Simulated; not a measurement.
# BaPr2NiN5, RPBE: a self-consistent calculation at fixed positions

Program: an electronic-structure code (development build), plane waves with its own PAW datasets. The cell is a known structure type with other elements put in, then strained and with its atoms displaced. It was generated, and needn't be a real material.

## Input

Lengths are in Å, energies in eV and positions fractional. Keys for the starting density, mixing and convergence are left out.

```yaml
crystal:
  lattice:
    - [0.125759, 5.699118, 0.046884]
    - [3.783362, 0.082525, 0.030676]
    - [1.909344, 2.845471, -5.58622]
  atoms:
    - { symbol: Ba, position: [0.486843, 0.505948, 0.995162] }
    - { symbol: Pr, position: [0.204421, 0.732256, 0.591718] }
    - { symbol: Pr, position: [0.79685, 0.269707, 0.411826] }
    - { symbol: Ni, position: [0.008066, 0.014996, 0.995037] }
    - { symbol: "N", position: [0.376346, 0.149701, 0.703878] }
    - { symbol: "N", position: [0.909515, 0.153834, 0.693047] }
    - { symbol: "N", position: [0.623716, 0.866358, 0.294859] }
    - { symbol: "N", position: [0.07636, 0.860204, 0.303485] }
    - { symbol: "N", position: [0.008732, 0.515419, 0.996667] }
kpoints:
  mp_grid: { grid: [4, 5, 3], shift: [0.0, 0.5, 0.5] }
magnetization:
  spin_polarized: false
scf:
  occupations: { method: fermi_dirac, width: 0.0115 }
  lower_state_search: "off"
hamiltonian:
  pseudopotentials: { kind: paw }
  xc: rpbe
total_charge: -1
basis:
  ecutwfc: 420
```

## Result

- Free energy: -27610.8071 eV per cell, -3067.8675 eV per atom (its zero depends on the PAW datasets)
- Energy extrapolated to zero smearing: -27610.8047 eV per cell
- Valence electrons: 80
- k-points at the start of the run: 31
- Spin: not polarised

Electrons near each atom are the smooth valence density's integral over a sphere (radii in Å: Ba 1.40, Pr 1.40, Ni 1.38, N 1.02). The spheres may overlap, only waves up to 11 Å⁻¹ are summed, and the values aren't ionic charges.

| Atom | Electrons |
|---|---|
| Ba 1 | 7.52 |
| Pr 2 | 10.94 |
| Pr 3 | 11.02 |
| Ni 4 | 18.41 |
| N 5 | 4.85 |
| N 6 | 4.87 |
| N 7 | 4.81 |
| N 8 | 4.87 |
| N 9 | 4.99 |

Long-wave Fourier components of the smooth valence density, as its integral over the cell times exp(-iG·r), in electrons:

| h k l | d, Å | Re | Im |
|---|---|---|---|
| 0 0 1 | 5.624 | 5.54 | 0.96 |
| 1 0 0 | 5.113 | 20.7 | -1.28 |
| 1 0 1 | 5.048 | 20.1 | -1.64 |
| 0 1 0 | 3.600 | 14.1 | -1.28 |
| 0 1 1 | 3.567 | 8.66 | -0.83 |
| 1 1 1 | 3.215 | 3.40 | -0.60 |
| 1 0 -1 | 3.154 | 2.37 | -1.62 |
| 1 0 2 | 3.109 | 4.00 | -0.31 |
| 1 -1 0 | 3.088 | 3.63 | 0.96 |
| 2 0 1 | 2.847 | 16.8 | -1.52 |
| 1 1 0 | 2.818 | 21.7 | -1.03 |
| 0 0 2 | 2.812 | 13.2 | 0.90 |
| 1 1 2 | 2.765 | 19.7 | -1.04 |
| 1 -1 1 | 2.712 | 21.0 | 0.80 |

This state isn't known to be the ground state.
